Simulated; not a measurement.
# S2Au4, PBE: a self-consistent calculation at fixed positions

Program: an electronic-structure code (development build), plane waves with its own PAW datasets. The cell is strained, with displaced atoms. It was generated, and needn't be a real material.

## Input

Lengths are in Å, energies in eV and positions fractional. Keys for the starting density, mixing and convergence are left out.

```yaml
crystal:
  lattice:
    - [5.105114, 0.020902, 0.001462]
    - [0.020902, 5.171886, 0.031957]
    - [0.001462, 0.031957, 5.133897]
  atoms:
    - { symbol: S, position: [0.007437, 0.99478, 0.989621] }
    - { symbol: S, position: [0.493238, 0.495132, 0.513165] }
    - { symbol: Au, position: [0.235698, 0.229232, 0.241596] }
    - { symbol: Au, position: [0.236252, 0.757312, 0.755602] }
    - { symbol: Au, position: [0.742385, 0.752813, 0.238576] }
    - { symbol: Au, position: [0.73902, 0.246896, 0.740396] }
kpoints:
  mp_grid: { grid: [4, 4, 4], shift: [0.0, 0.5, 0.0] }
magnetization:
  spin_polarized: false
scf:
  occupations: { method: fermi_dirac }
  lower_state_search: "off"
hamiltonian:
  pseudopotentials: { kind: paw }
  xc: pbe
basis:
  ecutwfc: 420
```

## Result

- Free energy: -54401.0312 eV per cell, -9066.8385 eV per atom (its zero depends on the PAW datasets)
- Energy extrapolated to zero smearing: -54401.0312 eV per cell
- Valence electrons: 88
- k-points at the start of the run: 32
- Spin: not polarised

Electrons near each atom are the smooth valence density's integral over a sphere (radii in Å: S 1.32, Au 1.40). The spheres may overlap, only waves up to 11 Å⁻¹ are summed, and the values aren't ionic charges.

| Atom | Electrons |
|---|---|
| S 1 | 6.31 |
| S 2 | 5.95 |
| Au 3 | 18.02 |
| Au 4 | 18.17 |
| Au 5 | 17.96 |
| Au 6 | 18.11 |

Long-wave Fourier components of the smooth valence density, as the integral over the cell of the density times exp(-iG·r), in electrons:

| h k l | d, Å | Re | Im |
|---|---|---|---|
| 0 1 0 | 5.171 | 3.39 | 0.13 |
| 0 0 1 | 5.134 | 1.59 | 0.66 |
| 1 0 0 | 5.105 | 0.95 | -0.31 |
| 0 1 1 | 3.666 | 6.88 | 0.59 |
| 1 1 0 | 3.648 | 6.89 | -1.44 |
| 0 1 -1 | 3.621 | 6.58 | 2.94 |
| 1 0 1 | 3.621 | 6.72 | -1.47 |
| 1 0 -1 | 3.619 | 6.62 | -0.66 |
| 1 -1 0 | 3.618 | 6.67 | -2.37 |
| 1 1 1 | 2.986 | -6.16 | 46.2 |
| 1 -1 -1 | 2.969 | -0.71 | 45.6 |
| 1 1 -1 | 2.961 | 2.66 | -46.7 |
| 1 -1 1 | 2.946 | 4.14 | -45.7 |
| 0 2 0 | 2.586 | -36.2 | -1.45 |

This state isn't known to be the ground state.
